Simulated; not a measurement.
# Cs2F6Pb2, r2SCAN: a self-consistent calculation at fixed positions

Program: an electronic-structure code (development build), plane waves with its own PAW datasets. The cell is a slab in vacuum. It was generated, and needn't be a real material.

## Input

Lengths are in Å, energies in eV and positions fractional. Keys for the starting density, mixing and convergence are left out.

```yaml
crystal:
  lattice:
    - [4.820794, 0.0, 0.0]
    - [0.096852, -4.930168, 0.0]
    - [0.0, 0.0, 19.472082]
  atoms:
    - { symbol: Cs, position: [0.50094, 0.499936, 0.180949] }
    - { symbol: Cs, position: [0.523433, 0.525337, 0.428213] }
    - { symbol: F, position: [0.007322, 0.995518, 0.182085] }
    - { symbol: F, position: [0.022795, 0.022554, 0.428733] }
    - { symbol: F, position: [0.997312, 0.509482, 0.061045] }
    - { symbol: F, position: [0.005469, 0.509831, 0.306537] }
    - { symbol: F, position: [0.506633, 0.004623, 0.064566] }
    - { symbol: F, position: [0.507877, 0.01333, 0.31185] }
    - { symbol: Pb, position: [0.005325, 0.993395, 0.061206] }
    - { symbol: Pb, position: [0.033013, 0.011245, 0.306127] }
kpoints:
  mp_grid: { grid: [4, 4, 1], shift: [0.5, 0.5, 0.0] }
magnetization:
  spin_polarized: false
scf:
  occupations: { method: methfessel_paxton, width: 0.0926 }
  lower_state_search: "off"
hamiltonian:
  pseudopotentials: { kind: paw }
  xc: r2scan
basis:
  ecutwfc: 500
```

## Result

- Free energy: -40080.8464 eV per cell, -4008.0846 eV per atom (its zero depends on the PAW datasets)
- Energy extrapolated to zero smearing: -40080.8464 eV per cell
- Valence electrons: 88
- k-points at the start of the run: 8
- Spin: not polarised

Electrons near each atom are the smooth valence density's integral over a sphere (radii in Å: Cs 1.40, F 0.96, Pb 1.40). The spheres may overlap, only waves up to 11 Å⁻¹ are summed, and the values aren't ionic charges.

| Atom | Electrons |
|---|---|
| Cs 1 | 6.67 |
| Cs 2 | 6.66 |
| F 3 | 6.70 |
| F 4 | 6.68 |
| F 5 | 6.69 |
| F 6 | 6.69 |
| F 7 | 6.70 |
| F 8 | 6.71 |
| Pb 9 | 11.76 |
| Pb 10 | 11.82 |

Long-wave Fourier components of the smooth valence density, as its integral over the cell times exp(-iG·r), in electrons:

| h k l | d, Å | Re | Im |
|---|---|---|---|
| 0 0 1 | 19.472 | 8.26 | -57.5 |
| 0 0 2 | 9.736 | -1.37 | -0.60 |
| 0 0 3 | 6.491 | 16.4 | -21.2 |
| 0 1 0 | 4.930 | 22.8 | -0.13 |
| 0 0 4 | 4.868 | -1.43 | -22.9 |
| 1 0 0 | 4.820 | 22.6 | -2.38 |
| 0 1 1 | 4.779 | 4.62 | -13.9 |
| 0 1 -1 | 4.779 | 5.50 | 16.0 |
| 1 0 1 | 4.679 | 3.42 | -13.9 |
| 1 0 -1 | 4.679 | 7.73 | 15.4 |
| 0 1 2 | 4.398 | 0.86 | 0.62 |
| 0 1 -2 | 4.398 | -1.52 | 1.08 |
| 1 0 2 | 4.319 | 0.80 | 0.97 |
| 1 0 -2 | 4.319 | -1.58 | 2.11 |

This state isn't known to be the ground state.
